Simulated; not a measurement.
# Cl4Se6Ge2, r2SCAN: a self-consistent calculation at fixed positions

Program: an electronic-structure code (development build), plane waves with its own PAW datasets. The cell is a known structure type with other elements put in, at an estimated volume. It was generated, and needn't be a real material.

## Input

Lengths are in Å, energies in eV and positions fractional. Keys for the starting density, mixing and convergence are left out.

```yaml
crystal:
  lattice:
    - [0.0, 6.677257, 0.0]
    - [6.498929, -3.338629, 0.0]
    - [-1.217343, 3.338629, -7.710674]
  atoms:
    - { symbol: Cl, position: [0.8099, 0.4377, 0.8179] }
    - { symbol: Cl, position: [0.1901, 0.5623, 0.1821] }
    - { symbol: Se, position: [0.1117, 0.8156, 0.5922] }
    - { symbol: Se, position: [0.8883, 0.1844, 0.4078] }
    - { symbol: Ge, position: [0.1197, 0.054, 0.8146] }
    - { symbol: Ge, position: [0.8803, 0.946, 0.1854] }
    - { symbol: Se, position: [0.2864, 0.0, 0.0] }
    - { symbol: Se, position: [0.7136, 0.0, 0.0] }
    - { symbol: Cl, position: [0.586, 0.8029, 0.6309] }
    - { symbol: Cl, position: [0.414, 0.1971, 0.3691] }
    - { symbol: Se, position: [0.2984, 0.372, 0.7752] }
    - { symbol: Se, position: [0.7016, 0.628, 0.2248] }
kpoints:
  mp_grid: { grid: [3, 3, 3], shift: [0.0, 0.0, 0.0] }
magnetization:
  spin_polarized: false
scf:
  occupations: { method: fermi_dirac }
  lower_state_search: "off"
hamiltonian:
  pseudopotentials: { kind: paw }
  xc: r2scan
basis:
  ecutwfc: 500
```

## Result

- Free energy: -45804.8269 eV per cell, -3817.0689 eV per atom (its zero depends on the PAW datasets)
- Energy extrapolated to zero smearing: -45804.5822 eV per cell
- Valence electrons: 152
- k-points at the start of the run: 10
- Spin: not polarised

Electrons near each atom are the smooth valence density's integral over a sphere (radii in Å: Cl 1.28, Se 1.40, Ge 1.40). The spheres may overlap, only waves up to 11 Å⁻¹ are summed, and the values aren't ionic charges.

| Atom | Electrons |
|---|---|
| Cl 1 | 5.99 |
| Cl 2 | 5.99 |
| Se 3 | 14.87 |
| Se 4 | 14.87 |
| Ge 5 | 13.56 |
| Ge 6 | 13.56 |
| Se 7 | 14.90 |
| Se 8 | 14.90 |
| Cl 9 | 5.99 |
| Cl 10 | 5.99 |
| Se 11 | 14.85 |
| Se 12 | 14.85 |

Long-wave Fourier components of the smooth valence density, as its integral over the cell times exp(-iG·r), in electrons:

| h k l | d, Å | Re | Im |
|---|---|---|---|
| 0 0 1 | 7.711 | 16.4 | 0.00 |
| 0 1 0 | 6.419 | 36.8 | 0.00 |
| 1 -1 1 | 5.668 | 18.9 | 0.00 |
| 1 0 0 | 5.668 | 18.9 | 0.00 |
| 1 0 1 | 5.401 | 27.2 | 0.00 |
| 1 -1 0 | 5.401 | 27.2 | 0.00 |
| 0 1 -1 | 5.362 | 8.23 | 0.00 |
| 0 1 1 | 4.594 | 25.9 | 0.00 |
| 1 -1 2 | 4.029 | -44.3 | 0.00 |
| 1 0 -1 | 4.029 | -44.3 | 0.00 |
| 0 0 2 | 3.855 | -10.5 | 0.00 |
| 1 0 2 | 3.751 | -1.83 | 0.00 |
| 1 -1 -1 | 3.751 | -1.83 | 0.00 |
| 1 -2 1 | 3.615 | 7.83 | 0.00 |

This state isn't known to be the ground state.
